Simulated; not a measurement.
# Sb6La8, a composed functional: a self-consistent calculation at fixed positions

Program: an electronic-structure code (development build), plane waves with its own PAW datasets. The cell is a slab in vacuum. It was generated, and needn't be a real material.

## Input

Lengths are in Å, energies in eV and positions fractional. Keys for the starting density, mixing and convergence are left out.

```yaml
crystal:
  lattice:
    - [8.110462, 0.0, 0.0]
    - [-2.953351, -8.020114, 0.0]
    - [0.0, 0.0, 23.21862525]
  atoms:
    - { symbol: Sb, position: [0.428638, 0.126118, 0.44458702] }
    - { symbol: Sb, position: [0.940757, 0.151635, 0.51731322] }
    - { symbol: Sb, position: [0.785018, 0.724154, 0.36608541] }
    - { symbol: Sb, position: [0.336851, 0.795887, 0.59401244] }
    - { symbol: Sb, position: [0.224658, 0.547683, 0.40692046] }
    - { symbol: Sb, position: [0.765064, 0.60195, 0.55552759] }
    - { symbol: La, position: [0.050082, 0.112441, 0.37200751] }
    - { symbol: La, position: [0.031575, 0.491957, 0.63288313] }
    - { symbol: La, position: [0.815726, 0.389703, 0.43683121] }
    - { symbol: La, position: [0.605337, 0.827769, 0.48218175] }
    - { symbol: La, position: [0.034948, 0.986437, 0.63391459] }
    - { symbol: La, position: [0.324781, 0.417201, 0.52645881] }
    - { symbol: La, position: [0.112652, 0.826532, 0.48129928] }
    - { symbol: La, position: [0.587774, 0.18737, 0.59030148] }
kpoints:
  mp_grid: { grid: [3, 3, 1], shift: [0.5, 0.5, 0.0] }
magnetization:
  spin_polarized: false
scf:
  occupations: { method: fermi_dirac }
  lower_state_search: "off"
hamiltonian:
  pseudopotentials: { kind: paw }
  xc: { exchange: rpw86, correlation: lda }
efield:
  axis: 3
  dipole_correction: true
  amplitude: -0.141
basis:
  ecutwfc: 420
```

## Result

- Free energy: -90541.6625 eV per cell, -6467.2616 eV per atom (its zero depends on the PAW datasets)
- Energy extrapolated to zero smearing: -90541.3179 eV per cell
- Valence electrons: 178
- k-points at the start of the run: 5
- Spin: not polarised

Electrons near each atom are the smooth valence density's integral over a sphere (radii in Å: Sb 1.40, La 1.40). The spheres may overlap, only waves up to 11 Å⁻¹ are summed, and the values aren't ionic charges.

| Atom | Electrons |
|---|---|
| Sb 1 | 13.28 |
| Sb 2 | 13.32 |
| Sb 3 | 13.12 |
| Sb 4 | 13.29 |
| Sb 5 | 13.19 |
| Sb 6 | 13.31 |
| La 7 | 8.15 |
| La 8 | 8.22 |
| La 9 | 8.22 |
| La 10 | 8.22 |
| La 11 | 8.14 |
| La 12 | 8.25 |
| La 13 | 8.25 |
| La 14 | 8.20 |

Long-wave Fourier components of the smooth valence density, as its integral over the cell times exp(-iG·r), in electrons:

| h k l | d, Å | Re | Im |
|---|---|---|---|
| 0 0 1 | 23.219 | -150 | -0.15 |
| 0 0 2 | 11.609 | 83.9 | 0.47 |
| 0 1 0 | 8.020 | -1.10 | 10.1 |
| 0 0 3 | 7.739 | -16.3 | -0.12 |
| 1 0 0 | 7.611 | 17.4 | -1.07 |
| 0 1 1 | 7.581 | 1.58 | -3.70 |
| 0 1 -1 | 7.581 | -0.03 | -8.41 |
| 1 0 1 | 7.232 | -5.84 | 0.51 |
| 1 0 -1 | 7.232 | -14.8 | 1.63 |
| 1 -1 0 | 6.822 | -0.80 | -1.96 |
| 0 1 2 | 6.599 | 2.08 | -6.52 |
| 0 1 -2 | 6.599 | -0.93 | -0.31 |
| 1 -1 1 | 6.545 | 4.75 | -12.8 |
| 1 -1 -1 | 6.545 | 0.55 | 15.4 |

This state isn't known to be the ground state.
